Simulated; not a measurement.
# LiBiF6Se, PBE: a self-consistent calculation at fixed positions

Program: an electronic-structure code (development build), plane waves with its own PAW datasets. The cell is a crystal's, with a point defect. It was generated, and needn't be a real material.

## Input

Lengths are in Å, energies in eV and positions fractional. Keys for the starting density, mixing and convergence are left out.

```yaml
crystal:
  lattice:
    - [5.517225, 0.179298, 0.129289]
    - [-2.603336, 4.530473, -0.091002]
    - [0.012853, -3.107472, 5.229824]
  atoms:
    - { symbol: Li, position: [0.497416, 0.965718, 0.499239] }
    - { symbol: Bi, position: [0.001521, 0.001374, 0.006388] }
    - { symbol: F, position: [0.402289, 0.229346, 0.242684] }
    - { symbol: F, position: [0.027385, 0.438318, 0.264962] }
    - { symbol: F, position: [0.843948, 0.884567, 0.260662] }
    - { symbol: F, position: [0.595152, 0.792251, 0.781063] }
    - { symbol: F, position: [0.971232, 0.555449, 0.758057] }
    - { symbol: F, position: [0.195113, 0.171002, 0.753837] }
    - { symbol: Se, position: [0.832161, 0.615416, 0.37512] }
kpoints:
  mp_grid: { grid: [4, 5, 4], shift: [0.5, 0.5, 0.5] }
magnetization:
  spin_polarized: false
scf:
  occupations: { method: gaussian, width: 0.0239 }
  lower_state_search: "off"
hamiltonian:
  pseudopotentials: { kind: paw }
  xc: pbe
total_charge: -2
basis:
  ecutwfc: 420
```

## Result

- Free energy: -22898.2148 eV per cell, -2544.2461 eV per atom (its zero depends on the PAW datasets)
- Energy extrapolated to zero smearing: -22898.2148 eV per cell
- Valence electrons: 78
- k-points at the start of the run: 40
- Spin: not polarised

Electrons near each atom are the smooth valence density's integral over a sphere (radii in Å: Li 1.40, Bi 1.40, F 0.96, Se 1.40). The spheres may overlap, only waves up to 11 Å⁻¹ are summed, and the values aren't ionic charges.

| Atom | Electrons |
|---|---|
| Li 1 | 2.39 |
| Bi 2 | 13.48 |
| F 3 | 6.81 |
| F 4 | 6.98 |
| F 5 | 6.93 |
| F 6 | 6.75 |
| F 7 | 6.78 |
| F 8 | 6.75 |
| Se 9 | 16.44 |

Long-wave Fourier components of the smooth valence density, as its integral over the cell times exp(-iG·r), in electrons:

| h k l | d, Å | Re | Im |
|---|---|---|---|
| 0 0 1 | 5.208 | 0.55 | -10.0 |
| 1 0 0 | 4.696 | 23.2 | 10.7 |
| 0 1 -1 | 4.440 | 16.8 | -11.4 |
| 1 -1 0 | 4.354 | 17.8 | -11.4 |
| 1 0 -1 | 4.072 | -3.64 | -1.67 |
| 1 -1 1 | 4.041 | -0.68 | 5.70 |
| 0 1 0 | 3.949 | 0.94 | 6.93 |
| 1 0 1 | 3.099 | 12.9 | -11.8 |
| 0 1 -2 | 3.000 | 20.7 | 11.2 |
| 1 -1 -1 | 2.911 | 17.7 | 9.95 |
| 1 1 -1 | 2.764 | 3.06 | -1.39 |
| 2 -1 0 | 2.752 | 4.85 | -4.51 |
| 1 -1 2 | 2.640 | 6.93 | 1.20 |
| 1 -2 1 | 2.611 | 7.09 | 0.72 |

This state isn't known to be the ground state.
